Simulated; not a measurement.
# Ru3RhCl4, BLYP: a self-consistent calculation at fixed positions

Program: an electronic-structure code (development build), plane waves with its own PAW datasets. The cell is a crystal's, with a point defect. It was generated, and needn't be a real material.

## Input

Lengths are in Å, energies in eV and positions fractional. Keys for the starting density, mixing and convergence are left out.

```yaml
crystal:
  lattice:
    - [3.293639, 3.746073, -0.01667]
    - [3.168506, -3.625015, -3.236982]
    - [-3.14872, 3.635652, -3.229343]
  atoms:
    - { symbol: Ru, position: [0.230267, 0.171626, 0.362086] }
    - { symbol: Rh, position: [0.234527, 0.649079, 0.876844] }
    - { symbol: Ru, position: [0.783983, 0.383749, 0.11664] }
    - { symbol: Ru, position: [0.783359, 0.818564, 0.538623] }
    - { symbol: Cl, position: [0.306359, 0.617008, 0.326406] }
    - { symbol: Cl, position: [0.33019, 0.11413, 0.847971] }
    - { symbol: Cl, position: [0.641397, 0.880222, 0.192086] }
    - { symbol: Cl, position: [0.686584, 0.340872, 0.608501] }
kpoints:
  mp_grid: { grid: [4, 4, 4], shift: [0.5, 0.0, 0.0] }
magnetization:
  spin_polarized: false
scf:
  occupations: { method: fermi_dirac, width: 0.0515 }
  lower_state_search: "off"
hamiltonian:
  pseudopotentials: { kind: paw }
  xc: blyp
basis:
  ecutwfc: 420
```

## Result

- Free energy: -28423.0019 eV per cell, -3552.8752 eV per atom (its zero depends on the PAW datasets)
- Energy extrapolated to zero smearing: -28422.9174 eV per cell
- Valence electrons: 93
- k-points at the start of the run: 32
- Spin: not polarised

Electrons near each atom are the smooth valence density's integral over a sphere (radii in Å: Ru 1.40, Rh 1.40, Cl 1.28). The spheres may overlap, only waves up to 11 Å⁻¹ are summed, and the values aren't ionic charges.

| Atom | Electrons |
|---|---|
| Ru 1 | 14.62 |
| Rh 2 | 15.79 |
| Ru 3 | 14.62 |
| Ru 4 | 14.74 |
| Cl 5 | 6.22 |
| Cl 6 | 6.14 |
| Cl 7 | 6.29 |
| Cl 8 | 6.16 |

Long-wave Fourier components of the smooth valence density, as its integral over the cell times exp(-iG·r), in electrons:

| h k l | d, Å | Re | Im |
|---|---|---|---|
| 0 1 0 | 5.358 | -5.55 | 2.28 |
| 0 0 1 | 5.346 | -3.06 | -7.91 |
| 1 0 0 | 4.944 | -1.38 | -2.14 |
| 0 1 -1 | 4.769 | -1.58 | 0.18 |
| 1 0 1 | 3.784 | 4.37 | -6.66 |
| 1 -1 0 | 3.765 | -1.10 | -1.45 |
| 1 -1 1 | 3.686 | -27.6 | -6.54 |
| 1 1 0 | 3.514 | -3.61 | -0.93 |
| 1 0 -1 | 3.493 | -5.56 | -5.95 |
| 0 1 1 | 3.233 | -23.5 | -2.23 |
| 1 1 -1 | 3.224 | 28.9 | -11.1 |
| 0 2 -1 | 2.856 | 2.51 | -2.23 |
| 0 1 -2 | 2.850 | 3.84 | 1.93 |
| 1 1 1 | 2.714 | 1.78 | 2.55 |

This state isn't known to be the ground state.
